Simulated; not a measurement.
# O4Na2Tl2, r2SCAN: a self-consistent calculation at fixed positions

Program: an electronic-structure code (development build), plane waves with its own PAW datasets. The cell is strained, with displaced atoms. It was generated, and needn't be a real material.

## Input

Lengths are in Å, energies in eV and positions fractional. Keys for the starting density, mixing and convergence are left out.

```yaml
crystal:
  lattice:
    - [5.046523, 2.749474, 0.099437]
    - [-1.769524, 2.900769, 0.035766]
    - [0.095942, -1.810648, 5.671783]
  atoms:
    - { symbol: O, position: [0.121022, 0.369652, 0.749736] }
    - { symbol: O, position: [0.622827, 0.875497, 0.749276] }
    - { symbol: O, position: [0.380123, 0.132606, 0.254719] }
    - { symbol: O, position: [0.871275, 0.618827, 0.241481] }
    - { symbol: Na, position: [0.260683, 0.739086, 0.498538] }
    - { symbol: Na, position: [0.75231, 0.253533, 0.49529] }
    - { symbol: Tl, position: [0.005401, 0.988629, 0.993513] }
    - { symbol: Tl, position: [0.497205, 0.496143, 0.001445] }
kpoints:
  mp_grid: { grid: [3, 6, 3], shift: [0.5, 0.0, 0.0] }
magnetization:
  spin_polarized: false
scf:
  occupations: { method: gaussian, width: 0.0112 }
  lower_state_search: "off"
hamiltonian:
  pseudopotentials: { kind: paw }
  xc: r2scan
basis:
  ecutwfc: 500
```

## Result

- Free energy: -28167.3558 eV per cell, -3520.9195 eV per atom (its zero depends on the PAW datasets)
- Energy extrapolated to zero smearing: -28167.3558 eV per cell
- Valence electrons: 68
- k-points at the start of the run: 28
- Spin: not polarised

Electrons near each atom are the smooth valence density's integral over a sphere (radii in Å: O 0.95, Na 1.40, Tl 1.40). The spheres may overlap, only waves up to 11 Å⁻¹ are summed, and the values aren't ionic charges.

| Atom | Electrons |
|---|---|
| O 1 | 5.56 |
| O 2 | 5.55 |
| O 3 | 5.56 |
| O 4 | 5.55 |
| Na 5 | 8.42 |
| Na 6 | 8.42 |
| Tl 7 | 11.15 |
| Tl 8 | 11.15 |

Long-wave Fourier components of the smooth valence density, as the integral over the cell of the density times exp(-iG·r), in electrons:

| h k l | d, Å | Re | Im |
|---|---|---|---|
| 0 0 1 | 5.703 | 5.01 | 0.03 |
| 1 0 0 | 5.691 | -0.62 | -0.24 |
| 1 0 -1 | 4.324 | 0.39 | -0.88 |
| 1 0 1 | 3.786 | 0.99 | 0.49 |
| 0 1 0 | 3.272 | -0.81 | -0.08 |
| 0 1 -1 | 3.233 | 0.65 | -0.15 |
| 1 -1 0 | 2.942 | 0.26 | 0.10 |
| 0 0 2 | 2.851 | 8.71 | 0.66 |
| 2 0 0 | 2.845 | 0.43 | 0.85 |
| 1 -1 1 | 2.818 | 8.54 | -1.26 |
| 1 1 -1 | 2.804 | -0.58 | 0.78 |
| 1 1 0 | 2.742 | 8.48 | 0.05 |
| 1 0 -2 | 2.696 | -0.47 | -0.64 |
| 2 0 -1 | 2.692 | 8.27 | -1.80 |

This state isn't known to be the ground state.
